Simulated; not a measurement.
# Sb4Pd2Pr2, r2SCAN: a self-consistent calculation at fixed positions

Program: an electronic-structure code (development build), plane waves with its own PAW datasets. The cell is a known structure type with other elements put in, at an estimated volume. It was generated, and needn't be a real material.

## Input

Lengths are in Å, energies in eV and positions fractional. Keys for the starting density, mixing and convergence are left out.

```yaml
crystal:
  lattice:
    - [4.4345709, 0.0, 0.0]
    - [0.0, 4.4345709, 0.0]
    - [0.0, 0.0, 9.69143533]
  atoms:
    - { symbol: Sb, position: [0.75, 0.25, 0.5] }
    - { symbol: Sb, position: [0.25, 0.75, 0.5] }
    - { symbol: Pd, position: [0.75, 0.25, 0.0] }
    - { symbol: Pd, position: [0.25, 0.75, 0.0] }
    - { symbol: Pr, position: [0.25, 0.25, 0.2546] }
    - { symbol: Pr, position: [0.75, 0.75, 0.7454] }
    - { symbol: Sb, position: [0.25, 0.25, 0.6545] }
    - { symbol: Sb, position: [0.75, 0.75, 0.3455] }
kpoints:
  mp_grid: { grid: [4, 4, 2], shift: [0.5, 0.5, 0.5] }
magnetization:
  spin_polarized: false
scf:
  occupations: { method: fermi_dirac }
hamiltonian:
  pseudopotentials: { kind: paw }
  xc: r2scan
basis:
  ecutwfc: 500
```

## Result

- Free energy: -53858.6494 eV per cell, -6732.3312 eV per atom (its zero depends on the PAW datasets)
- Energy extrapolated to zero smearing: -53858.3329 eV per cell
- Valence electrons: 122
- k-points at the start of the run: 16 (the crystal's symmetry wasn't imposed)
- Spin: not polarised

Electrons near each atom are the smooth valence density's integral over a sphere (radii in Å: Sb 1.40, Pd 1.40, Pr 1.40). The spheres may overlap, only waves up to 11 Å⁻¹ are summed, and the values aren't ionic charges.

| Atom | Electrons |
|---|---|
| Sb 1 | 13.60 |
| Sb 2 | 13.61 |
| Pd 3 | 17.02 |
| Pd 4 | 17.02 |
| Pr 5 | 10.46 |
| Pr 6 | 10.46 |
| Sb 7 | 13.48 |
| Sb 8 | 13.48 |

Long-wave Fourier components of the smooth valence density, as its integral over the cell times exp(-iG·r), in electrons:

| h k l | d, Å | Re | Im |
|---|---|---|---|
| 0 0 1 | 9.691 | -10.2 | 0.00 |
| 0 0 2 | 4.846 | 27.5 | 0.00 |
| 0 1 1 | 4.032 | 2.37 | 0.00 |
| 0 1 -1 | 4.032 | -2.37 | 0.00 |
| 1 0 1 | 4.032 | 2.37 | 0.00 |
| 1 0 -1 | 4.032 | -2.37 | 0.00 |
| 0 1 2 | 3.271 | -16.7 | 0.00 |
| 0 1 -2 | 3.271 | 16.7 | 0.00 |
| 1 0 2 | 3.271 | -16.7 | 0.00 |
| 1 0 -2 | 3.271 | 16.7 | 0.00 |
| 0 0 3 | 3.231 | 25.6 | 0.00 |
| 1 1 0 | 3.136 | 12.3 | 0.00 |
| 1 -1 0 | 3.136 | -12.3 | 0.00 |
| 1 1 1 | 2.983 | 15.9 | 0.00 |

This state isn't known to be the ground state.
